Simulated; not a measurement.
# Li2Ru4Yb2Ca2Pb6, PBE: a self-consistent calculation at fixed positions

Program: an electronic-structure code (development build), plane waves with its own PAW datasets. The cell is a stack of two films. It was generated, and needn't be a real material.

## Input

Lengths are in Å, energies in eV and positions fractional. Keys for the starting density, mixing and convergence are left out.

```yaml
crystal:
  lattice:
    - [5.70264, 0.014821, 0.001908]
    - [0.011446, 4.369413, -0.004473]
    - [0.004886, -0.014835, 14.528517]
  atoms:
    - { symbol: Li, position: [0.904849, 0.216982, 0.137975] }
    - { symbol: Li, position: [0.403359, 0.732393, 0.189202] }
    - { symbol: Ru, position: [0.097066, 0.735708, 0.090443] }
    - { symbol: Ru, position: [0.592941, 0.243949, 0.236506] }
    - { symbol: Ru, position: [0.18391, 0.233372, 0.241839] }
    - { symbol: Ru, position: [0.702917, 0.726347, 0.088581] }
    - { symbol: Yb, position: [0.893662, 0.72664, 0.279603] }
    - { symbol: Yb, position: [0.393511, 0.245596, 0.046186] }
    - { symbol: Ca, position: [0.626255, 0.148363, 0.430171] }
    - { symbol: Ca, position: [0.613777, 0.116363, 0.746658] }
    - { symbol: Pb, position: [0.122571, 0.646774, 0.432534] }
    - { symbol: Pb, position: [0.116897, 0.632823, 0.742696] }
    - { symbol: Pb, position: [0.626379, 0.639743, 0.586849] }
    - { symbol: Pb, position: [0.617194, 0.647859, 0.896191] }
    - { symbol: Pb, position: [0.120454, 0.142827, 0.583444] }
    - { symbol: Pb, position: [0.109704, 0.146111, 0.8954] }
kpoints:
  mp_grid: { grid: [3, 4, 2], shift: [0.5, 0.0, 0.5] }
magnetization:
  spin_polarized: false
scf:
  occupations: { method: fermi_dirac }
  lower_state_search: "off"
hamiltonian:
  pseudopotentials: { kind: paw }
  xc: pbe
basis:
  ecutwfc: 420
```

## Result

- Free energy: -126581.8602 eV per cell, -7911.3663 eV per atom (its zero depends on the PAW datasets)
- Energy extrapolated to zero smearing: -126581.5781 eV per cell
- Valence electrons: 222
- k-points at the start of the run: 12
- Spin: not polarised

Electrons near each atom are the smooth valence density's integral over a sphere (radii in Å: Li 1.40, Ru 1.40, Yb 1.40, Ca 1.40, Pb 1.40). The spheres may overlap, only waves up to 11 Å⁻¹ are summed, and the values aren't ionic charges.

| Atom | Electrons |
|---|---|
| Li 1 | 3.85 |
| Li 2 | 3.76 |
| Ru 3 | 15.26 |
| Ru 4 | 15.26 |
| Ru 5 | 15.18 |
| Ru 6 | 15.31 |
| Yb 7 | 22.40 |
| Yb 8 | 22.29 |
| Ca 9 | 8.50 |
| Ca 10 | 8.50 |
| Pb 11 | 12.15 |
| Pb 12 | 12.06 |
| Pb 13 | 12.07 |
| Pb 14 | 12.10 |
| Pb 15 | 12.05 |
| Pb 16 | 12.08 |

Long-wave Fourier components of the smooth valence density, as its integral over the cell times exp(-iG·r), in electrons:

| h k l | d, Å | Re | Im |
|---|---|---|---|
| 0 0 1 | 14.528 | 26.0 | -38.8 |
| 0 0 2 | 7.264 | -9.91 | -22.2 |
| 1 0 0 | 5.703 | 6.92 | -3.57 |
| 1 0 1 | 5.309 | -7.97 | -15.1 |
| 1 0 -1 | 5.307 | -22.8 | 0.02 |
| 0 0 3 | 4.843 | 0.61 | 6.50 |
| 1 0 2 | 4.487 | -23.9 | -3.23 |
| 1 0 -2 | 4.484 | -12.8 | -23.4 |
| 0 1 0 | 4.369 | -6.65 | 4.63 |
| 0 1 -1 | 4.187 | 0.51 | -7.29 |
| 0 1 1 | 4.182 | 1.19 | -4.31 |
| 0 1 -2 | 3.748 | 1.31 | -2.65 |
| 0 1 2 | 3.741 | -0.48 | -2.12 |
| 1 0 3 | 3.693 | -13.9 | 6.95 |

This state isn't known to be the ground state.
